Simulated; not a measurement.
# O7Be4Te, r2SCAN: a self-consistent calculation at fixed positions

Program: an electronic-structure code (development build), plane waves with its own PAW datasets. The cell is a known structure type with other elements put in, at an estimated volume, with no exact symmetry. It was generated, and needn't be a real material.

## Input

Lengths are in Å, energies in eV and positions fractional. Keys for the starting density, mixing and convergence are left out.

```yaml
crystal:
  lattice:
    - [0.0033596, 3.93729819, 3.94281204]
    - [3.93390528, 0.00341916, 3.94275248]
    - [3.93633109, 3.93966545, 0.00099233]
  atoms:
    - { symbol: O, position: [0.763387, 0.738217, 0.751188] }
    - { symbol: O, position: [0.741882, 0.268412, 0.240285] }
    - { symbol: O, position: [0.762967, 0.248486, 0.741096] }
    - { symbol: O, position: [0.238595, 0.744327, 0.742575] }
    - { symbol: O, position: [0.257105, 0.747599, 0.259427] }
    - { symbol: O, position: [0.73871, 0.743214, 0.248453] }
    - { symbol: O, position: [0.25997, 0.23793, 0.752048] }
    - { symbol: Be, position: [0.630491, 0.626796, 0.622614] }
    - { symbol: Be, position: [0.127987, 0.615079, 0.615093] }
    - { symbol: Be, position: [0.62625, 0.631039, 0.122725] }
    - { symbol: Be, position: [0.633021, 0.11354, 0.639578] }
    - { symbol: Te, position: [0.990812, 0.009352, 0.001186] }
kpoints:
  mp_grid: { grid: [4, 4, 4], shift: [0.0, 0.0, 0.0] }
magnetization:
  spin_polarized: false
scf:
  occupations: { method: gaussian, width: 0.1264 }
  lower_state_search: "off"
hamiltonian:
  pseudopotentials: { kind: paw }
  xc: r2scan
basis:
  ecutwfc: 500
```

## Result

- Free energy: -11357.0187 eV per cell, -946.4182 eV per atom (its zero depends on the PAW datasets)
- Energy extrapolated to zero smearing: -11357.0187 eV per cell
- Valence electrons: 66
- k-points at the start of the run: 36
- Spin: not polarised

Electrons near each atom are the smooth valence density's integral over a sphere (radii in Å: O 0.95, Be 1.31, Te 1.40). The spheres may overlap, only waves up to 11 Å⁻¹ are summed, and the values aren't ionic charges.

| Atom | Electrons |
|---|---|
| O 1 | 5.91 |
| O 2 | 5.81 |
| O 3 | 5.86 |
| O 4 | 5.77 |
| O 5 | 5.81 |
| O 6 | 5.82 |
| O 7 | 5.83 |
| Be 8 | 3.39 |
| Be 9 | 4.05 |
| Be 10 | 4.22 |
| Be 11 | 3.44 |
| Te 12 | 14.64 |

Long-wave Fourier components of the smooth valence density, as the integral over the cell of the density times exp(-iG·r), in electrons:

| h k l | d, Å | Re | Im |
|---|---|---|---|
| 1 1 1 | 4.550 | 8.46 | -6.92 |
| 0 0 1 | 4.548 | 10.1 | 6.66 |
| 1 0 0 | 4.544 | 10.5 | 7.37 |
| 0 1 0 | 4.544 | 9.39 | 6.18 |
| 1 1 0 | 3.942 | 15.8 | -0.93 |
| 1 0 1 | 3.937 | 15.7 | 2.96 |
| 0 1 1 | 3.933 | 16.0 | -0.50 |
| 2 1 1 | 2.786 | 4.13 | 1.51 |
| 0 1 -1 | 2.785 | 4.07 | -1.62 |
| 1 2 1 | 2.785 | 4.34 | -1.98 |
| 1 1 2 | 2.785 | 4.26 | -0.35 |
| 1 0 -1 | 2.784 | 4.10 | -0.36 |
| 1 -1 0 | 2.780 | 4.11 | -0.32 |
| 2 2 1 | 2.377 | 7.38 | 3.53 |

This state isn't known to be the ground state.
